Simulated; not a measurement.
# Si2Os2Be, r2SCAN: a self-consistent calculation at fixed positions

Program: an electronic-structure code (development build), plane waves with its own PAW datasets. The cell is a known structure type with other elements put in, at an estimated volume. It was generated, and needn't be a real material.

## Input

Lengths are in Å, energies in eV and positions fractional. Keys for the starting density, mixing and convergence are left out.

```yaml
crystal:
  lattice:
    - [0.0, 3.836686, 0.0]
    - [3.836686, 0.0, 0.0]
    - [1.918343, 1.918343, -4.495975]
  atoms:
    - { symbol: Si, position: [0.381, 0.381, 0.238] }
    - { symbol: Si, position: [0.619, 0.619, 0.762] }
    - { symbol: Os, position: [0.75, 0.25, 0.5] }
    - { symbol: Os, position: [0.25, 0.75, 0.5] }
    - { symbol: Be, position: [0.0, 0.0, 0.0] }
kpoints:
  mp_grid: { grid: [5, 5, 4], shift: [0.0, 0.0, 0.5] }
magnetization:
  spin_polarized: false
scf:
  occupations: { method: fermi_dirac }
  lower_state_search: "off"
hamiltonian:
  pseudopotentials: { kind: paw }
  xc: r2scan
basis:
  ecutwfc: 500
```

## Result

- Free energy: -24164.4222 eV per cell, -4832.8844 eV per atom (its zero depends on the PAW datasets)
- Energy extrapolated to zero smearing: -24164.3864 eV per cell
- Valence electrons: 42
- k-points at the start of the run: 30
- Spin: not polarised

Electrons near each atom are the smooth valence density's integral over a sphere (radii in Å: Si 1.40, Os 1.40, Be 1.31). The spheres may overlap, only waves up to 11 Å⁻¹ are summed, and the values aren't ionic charges.

| Atom | Electrons |
|---|---|
| Si 1 | 4.96 |
| Si 2 | 4.96 |
| Os 3 | 15.67 |
| Os 4 | 15.67 |
| Be 5 | 1.32 |

Long-wave Fourier components of the smooth valence density, as its integral over the cell times exp(-iG·r), in electrons:

| h k l | d, Å | Re | Im |
|---|---|---|---|
| 0 0 1 | 4.496 | -23.3 | 0.00 |
| 0 1 0 | 3.529 | -1.76 | 0.00 |
| 0 1 1 | 3.529 | -1.76 | 0.00 |
| 1 0 0 | 3.529 | -1.76 | 0.00 |
| 1 0 1 | 3.529 | -1.76 | 0.00 |
| 1 1 1 | 2.713 | -14.5 | 0.00 |
| 1 -1 0 | 2.713 | -14.4 | 0.00 |
| 0 1 2 | 2.362 | 0.68 | 0.00 |
| 0 1 -1 | 2.362 | 0.68 | 0.00 |
| 1 0 2 | 2.362 | 0.68 | 0.00 |
| 1 0 -1 | 2.362 | 0.68 | 0.00 |
| 1 1 0 | 2.323 | 13.4 | 0.00 |
| 1 1 2 | 2.323 | 13.4 | 0.00 |
| 1 -1 1 | 2.323 | 13.4 | 0.00 |

This state isn't known to be the ground state.
